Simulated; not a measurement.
# Ag3SI, a composed functional: a self-consistent calculation at fixed positions

Program: an electronic-structure code (development build), plane waves with its own PAW datasets. The cell matches entry 1510007 of the Crystallography Open Database, at 0.983 times its volume per atom.

## Input

Lengths are in Å, energies in eV and positions fractional. Keys for the starting density, mixing and convergence are left out.

```yaml
crystal:
  lattice:
    - [4.839158, 0.0, 0.0]
    - [0.0, 4.839158, 0.0]
    - [0.0, 0.0, 4.839158]
  atoms:
    - { symbol: Ag, position: [0.53, 0.8895, 0.0175] }
    - { symbol: Ag, position: [0.0175, 0.53, 0.8895] }
    - { symbol: Ag, position: [0.8895, 0.0175, 0.53] }
    - { symbol: S, position: [0.0319, 0.0319, 0.0319] }
    - { symbol: I, position: [0.5, 0.5, 0.5] }
kpoints:
  mp_grid: { grid: [4, 4, 4], shift: [0.0, 0.0, 0.0] }
magnetization:
  spin_polarized: false
scf:
  occupations: { method: fermi_dirac }
  lower_state_search: "off"
hamiltonian:
  pseudopotentials: { kind: paw }
  xc: { exchange: { b88: 0.63, rpbe: 0.37 }, correlation: pbe }
basis:
  ecutwfc: 420
```

## Result

- Free energy: -31250.9671 eV per cell, -6250.1934 eV per atom (its zero depends on the PAW datasets)
- Energy extrapolated to zero smearing: -31250.9653 eV per cell
- Valence electrons: 80
- k-points at the start of the run: 14
- Spin: not polarised

Electrons near each atom are the smooth valence density's integral over a sphere (radii in Å: Ag 1.40, S 1.32, I 1.40). The spheres may overlap, only waves up to 11 Å⁻¹ are summed, and the values aren't ionic charges.

| Atom | Electrons |
|---|---|
| Ag 1 | 18.03 |
| Ag 2 | 18.03 |
| Ag 3 | 18.03 |
| S 4 | 5.46 |
| I 5 | 15.10 |

Long-wave Fourier components of the smooth valence density, as its integral over the cell times exp(-iG·r), in electrons:

| h k l | d, Å | Re | Im |
|---|---|---|---|
| 0 0 1 | 4.839 | 3.17 | 10.6 |
| 0 1 0 | 4.839 | 3.17 | 10.6 |
| 1 0 0 | 4.839 | 3.17 | 10.6 |
| 0 1 1 | 3.422 | 0.43 | 3.72 |
| 0 1 -1 | 3.422 | 1.50 | 19.5 |
| 1 0 1 | 3.422 | 0.43 | 3.72 |
| 1 0 -1 | 3.422 | 1.50 | -19.5 |
| 1 1 0 | 3.422 | 0.43 | 3.72 |
| 1 -1 0 | 3.422 | 1.50 | 19.5 |
| 1 1 1 | 2.794 | -40.7 | -15.2 |
| 1 1 -1 | 2.794 | -32.1 | -5.71 |
| 1 -1 1 | 2.794 | -32.1 | -5.71 |
| 1 -1 -1 | 2.794 | -32.1 | 5.71 |
| 0 0 2 | 2.420 | 31.6 | 3.54 |

This state isn't known to be the ground state.
